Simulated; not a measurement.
# Se6ReK2, PBE: a self-consistent calculation at fixed positions

Program: an electronic-structure code (development build), plane waves with its own PAW datasets. The cell is a known structure type with other elements put in, then strained and with its atoms displaced. It was generated, and needn't be a real material.

## Input

Lengths are in Å, energies in eV and positions fractional. Keys for the starting density, mixing and convergence are left out.

```yaml
crystal:
  lattice:
    - [3.620094, 6.131925, -0.185089]
    - [-3.446875, 6.031916, -0.125503]
    - [-0.046734, -0.140644, 5.473907]
  atoms:
    - { symbol: Se, position: [0.166096, 0.675405, 0.785628] }
    - { symbol: Se, position: [0.169656, 0.153888, 0.768411] }
    - { symbol: Se, position: [0.679527, 0.160052, 0.775985] }
    - { symbol: Se, position: [0.835573, 0.326843, 0.231973] }
    - { symbol: Se, position: [0.31678, 0.846447, 0.222998] }
    - { symbol: Se, position: [0.832952, 0.842939, 0.23154] }
    - { symbol: Re, position: [0.004467, 0.997966, 0.989709] }
    - { symbol: K, position: [0.333048, 0.335727, 0.299739] }
    - { symbol: K, position: [0.668283, 0.662974, 0.706694] }
kpoints:
  mp_grid: { grid: [3, 3, 4], shift: [0.5, 0.5, 0.5] }
magnetization:
  spin_polarized: false
scf:
  occupations: { method: fermi_dirac }
  lower_state_search: "off"
hamiltonian:
  pseudopotentials: { kind: paw }
  xc: pbe
basis:
  ecutwfc: 420
```

## Result

- Free energy: -46758.9067 eV per cell, -5195.4341 eV per atom (its zero depends on the PAW datasets)
- Energy extrapolated to zero smearing: -46758.7848 eV per cell
- Valence electrons: 129
- k-points at the start of the run: 18
- Spin: not polarised

Electrons near each atom are the smooth valence density's integral over a sphere (radii in Å: Se 1.40, Re 1.40, K 1.40). The spheres may overlap, only waves up to 11 Å⁻¹ are summed, and the values aren't ionic charges.

| Atom | Electrons |
|---|---|
| Se 1 | 15.15 |
| Se 2 | 15.01 |
| Se 3 | 15.09 |
| Se 4 | 14.99 |
| Se 5 | 15.11 |
| Se 6 | 14.94 |
| Re 7 | 14.31 |
| K 8 | 7.82 |
| K 9 | 7.82 |

Long-wave Fourier components of the smooth valence density, as its integral over the cell times exp(-iG·r), in electrons:

| h k l | d, Å | Re | Im |
|---|---|---|---|
| 1 0 0 | 6.182 | 22.1 | -0.62 |
| 1 1 0 | 6.074 | 22.9 | -0.55 |
| 0 1 0 | 6.034 | 23.7 | 0.07 |
| 0 0 1 | 5.468 | 20.5 | 0.59 |
| 1 0 -1 | 4.179 | 3.77 | -1.44 |
| 1 1 -1 | 4.171 | 25.2 | -0.34 |
| 0 1 -1 | 4.076 | 4.98 | 0.96 |
| 0 1 1 | 4.029 | 23.7 | 2.29 |
| 1 0 1 | 4.017 | 24.4 | -1.38 |
| 1 1 1 | 3.965 | 5.74 | 1.70 |
| 2 1 0 | 3.556 | -2.67 | -0.80 |
| 1 -1 0 | 3.532 | -2.66 | -1.73 |
| 1 2 0 | 3.472 | -2.71 | -0.48 |
| 2 0 0 | 3.091 | -33.3 | -0.48 |

This state isn't known to be the ground state.
